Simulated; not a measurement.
# Cr6Al2B8, PBE: a self-consistent calculation at fixed positions

Program: an electronic-structure code (development build), plane waves with its own PAW datasets. The cell is strained, with displaced atoms. It was generated, and needn't be a real material.

## Input

Lengths are in Å, energies in eV and positions fractional. Keys for the starting density, mixing and convergence are left out.

```yaml
crystal:
  lattice:
    - [2.981926, 0.007916, -0.003677]
    - [0.017626, 8.060858, 3.030757]
    - [-0.007304, 0.045538, 5.938285]
  atoms:
    - { symbol: Cr, position: [0.99775, 0.307039, 0.347994] }
    - { symbol: Cr, position: [0.983724, 0.308122, 0.848211] }
    - { symbol: Cr, position: [0.013368, 0.685811, 0.154605] }
    - { symbol: Cr, position: [0.008307, 0.672248, 0.644168] }
    - { symbol: Al, position: [0.543323, 0.502626, 0.990378] }
    - { symbol: Al, position: [0.482281, 0.498405, 0.502848] }
    - { symbol: B, position: [0.502292, 0.213104, 0.133998] }
    - { symbol: B, position: [0.499069, 0.212269, 0.628887] }
    - { symbol: B, position: [0.550384, 0.790581, 0.350817] }
    - { symbol: B, position: [0.464608, 0.787056, 0.852623] }
    - { symbol: B, position: [0.005225, 0.107818, 0.20456] }
    - { symbol: B, position: [0.99371, 0.096233, 0.720064] }
    - { symbol: B, position: [0.001993, 0.894273, 0.302922] }
    - { symbol: B, position: [0.999306, 0.890818, 0.79134] }
    - { symbol: Cr, position: [0.491345, 0.001682, 0.993538] }
    - { symbol: Cr, position: [0.489957, 0.999843, 0.485258] }
kpoints:
  mp_grid: { grid: [6, 3, 3], shift: [0.0, 0.0, 0.0] }
magnetization:
  spin_polarized: false
scf:
  occupations: { method: fermi_dirac }
  lower_state_search: "off"
hamiltonian:
  pseudopotentials: { kind: paw }
  xc: pbe
basis:
  ecutwfc: 420
```

## Result

- Free energy: -22594.1022 eV per cell, -1412.1314 eV per atom (its zero depends on the PAW datasets)
- Energy extrapolated to zero smearing: -22593.9301 eV per cell
- Valence electrons: 114
- k-points at the start of the run: 28
- Spin: not polarised

Electrons near each atom are the smooth valence density's integral over a sphere (radii in Å: Cr 1.40, Al 1.40, B 1.15). The spheres may overlap, only waves up to 11 Å⁻¹ are summed, and the values aren't ionic charges.

| Atom | Electrons |
|---|---|
| Cr 1 | 13.98 |
| Cr 2 | 14.02 |
| Cr 3 | 13.93 |
| Cr 4 | 13.97 |
| Al 5 | 2.68 |
| Al 6 | 2.74 |
| B 7 | 3.43 |
| B 8 | 3.34 |
| B 9 | 3.46 |
| B 10 | 3.37 |
| B 11 | 3.65 |
| B 12 | 3.58 |
| B 13 | 3.64 |
| B 14 | 3.60 |
| Cr 15 | 14.19 |
| Cr 16 | 14.21 |

Long-wave Fourier components of the smooth valence density, as its integral over the cell times exp(-iG·r), in electrons:

| h k l | d, Å | Re | Im |
|---|---|---|---|
| 0 1 0 | 8.037 | 11.8 | -0.86 |
| 0 1 1 | 5.598 | 1.37 | -1.91 |
| 0 0 1 | 5.542 | -0.58 | -0.94 |
| 0 2 0 | 4.019 | -10.9 | -2.62 |
| 0 2 1 | 4.009 | 0.02 | 1.90 |
| 0 1 -1 | 3.948 | 0.23 | 0.62 |
| 1 0 0 | 2.982 | 17.9 | -1.05 |
| 0 1 2 | 2.969 | 43.6 | 4.23 |
| 0 3 1 | 2.845 | -2.28 | -1.98 |
| 0 2 -1 | 2.809 | -0.82 | -0.44 |
| 1 1 0 | 2.801 | -26.3 | -1.31 |
| 0 2 2 | 2.799 | -3.12 | 0.37 |
| 1 -1 0 | 2.791 | -30.2 | -0.59 |
| 0 0 2 | 2.771 | 1.93 | 2.49 |

This state isn't known to be the ground state.
